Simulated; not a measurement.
# Sn, PBE: a self-consistent calculation at fixed positions

Program: an electronic-structure code (development build), plane waves with its own PAW datasets. The system is an isolated atom, molecule or cluster in a periodic box.

## Input

Lengths are in Å, energies in eV and positions fractional. Keys for the starting density, mixing and convergence are left out.

```yaml
crystal:
  lattice:
    - [7.670695, 0.0, 0.0]
    - [0.0, 5.863737, 0.0]
    - [0.0, 0.0, 7.130113]
  atoms:
    - { symbol: Sn, position: [0.973805, 0.578393, 0.343657] }
kpoints:
  mp_grid: { grid: [1, 1, 1], shift: [0.0, 0.0, 0.0] }
magnetization:
  spin_polarized: false
scf:
  occupations: { method: fermi_dirac }
  lower_state_search: "off"
hamiltonian:
  pseudopotentials: { kind: paw }
  xc: pbe
basis:
  ecutwfc: 420
```

## Result

- Free energy: -6020.6361 eV per cell, -6020.6361 eV per atom (its zero depends on the PAW datasets)
- Energy extrapolated to zero smearing: -6020.4583 eV per cell
- Valence electrons: 14
- k-points at the start of the run: 1
- Spin: not polarised

Electrons near each atom are the smooth valence density's integral over a sphere (radii in Å: Sn 1.40). The spheres may overlap, only waves up to 11 Å⁻¹ are summed, and the values aren't ionic charges.

| Atom | Electrons |
|---|---|
| Sn 1 | 11.96 |

Long-wave Fourier components of the smooth valence density, as its integral over the cell times exp(-iG·r), in electrons:

| h k l | d, Å | Re | Im |
|---|---|---|---|
| 1 0 0 | 7.671 | 12.3 | 2.05 |
| 0 0 1 | 7.130 | -6.85 | -10.3 |
| 0 1 0 | 5.864 | -10.5 | 5.61 |
| 1 0 1 | 5.222 | -4.60 | -10.2 |
| 1 0 -1 | 5.222 | -7.65 | 8.16 |
| 1 1 0 | 4.659 | -10.2 | 3.48 |
| 1 -1 0 | 4.659 | -8.56 | -6.60 |
| 0 1 1 | 4.529 | 9.42 | 5.02 |
| 0 1 -1 | 4.529 | 1.02 | -10.6 |
| 1 1 1 | 3.900 | 7.79 | 5.98 |
| 1 1 -1 | 3.900 | 2.53 | -9.49 |
| 1 -1 1 | 3.900 | -0.67 | 9.80 |
| 1 -1 -1 | 3.900 | 9.31 | -3.14 |
| 2 0 0 | 3.835 | 9.01 | 3.08 |

This state isn't known to be the ground state.
